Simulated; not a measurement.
# Hg2C4N4, PBE: a self-consistent calculation at fixed positions

Program: an electronic-structure code (development build), plane waves with its own PAW datasets. The cell is a known structure type with other elements put in, at an estimated volume. It was generated, and needn't be a real material.

## Input

Lengths are in Å, energies in eV and positions fractional. Keys for the starting density, mixing and convergence are left out.

```yaml
crystal:
  lattice:
    - [6.445629, 0.0, 0.0]
    - [0.0, 6.445629, 0.0]
    - [0.0, 0.0, 6.445629]
  atoms:
    - { symbol: Hg, position: [0.5, 0.5, 0.5] }
    - { symbol: C, position: [0.1923, 0.1923, 0.1923] }
    - { symbol: C, position: [0.1923, 0.8077, 0.8077] }
    - { symbol: C, position: [0.8077, 0.8077, 0.1923] }
    - { symbol: C, position: [0.8077, 0.1923, 0.8077] }
    - { symbol: Hg, position: [0.0, 0.0, 0.0] }
    - { symbol: "N", position: [0.2988, 0.2988, 0.2988] }
    - { symbol: "N", position: [0.2988, 0.7012, 0.7012] }
    - { symbol: "N", position: [0.7012, 0.7012, 0.2988] }
    - { symbol: "N", position: [0.7012, 0.2988, 0.7012] }
kpoints:
  mp_grid: { grid: [3, 3, 3], shift: [0.5, 0.5, 0.5] }
magnetization:
  spin_polarized: false
scf:
  occupations: { method: fermi_dirac, width: 0.0403 }
  lower_state_search: "off"
hamiltonian:
  pseudopotentials: { kind: paw }
  xc: pbe
basis:
  ecutwfc: 420
```

## Result

- Free energy: -30159.9570 eV per cell, -3015.9957 eV per atom (its zero depends on the PAW datasets)
- Energy extrapolated to zero smearing: -30159.9570 eV per cell
- Valence electrons: 76
- k-points at the start of the run: 4
- Spin: not polarised

Electrons near each atom are the smooth valence density's integral over a sphere (radii in Å: Hg 1.40, C 1.06, N 1.02). The spheres may overlap, only waves up to 11 Å⁻¹ are summed, and the values aren't ionic charges.

| Atom | Electrons |
|---|---|
| Hg 1 | 18.48 |
| C 2 | 4.46 |
| C 3 | 4.46 |
| C 4 | 4.46 |
| C 5 | 4.46 |
| Hg 6 | 18.88 |
| N 7 | 5.24 |
| N 8 | 5.24 |
| N 9 | 5.24 |
| N 10 | 5.24 |

Long-wave Fourier components of the smooth valence density, as the integral over the cell of the density times exp(-iG·r), in electrons:

| h k l | d, Å | Re | Im |
|---|---|---|---|
| 0 0 1 | 6.446 | -0.49 | 0.00 |
| 0 1 0 | 6.446 | -0.49 | 0.00 |
| 1 0 0 | 6.446 | -0.49 | 0.00 |
| 0 1 1 | 4.558 | 34.9 | 0.00 |
| 0 1 -1 | 4.558 | 34.9 | 0.00 |
| 1 0 1 | 4.558 | 34.9 | 0.00 |
| 1 0 -1 | 4.558 | 34.9 | 0.00 |
| 1 1 0 | 4.558 | 34.9 | 0.00 |
| 1 -1 0 | 4.558 | 34.9 | 0.00 |
| 1 1 1 | 3.721 | 0.16 | 22.3 |
| 1 1 -1 | 3.721 | 0.16 | -22.3 |
| 1 -1 1 | 3.721 | 0.16 | -22.3 |
| 1 -1 -1 | 3.721 | 0.16 | 22.3 |
| 0 0 2 | 3.223 | 7.66 | 0.00 |

This state isn't known to be the ground state.
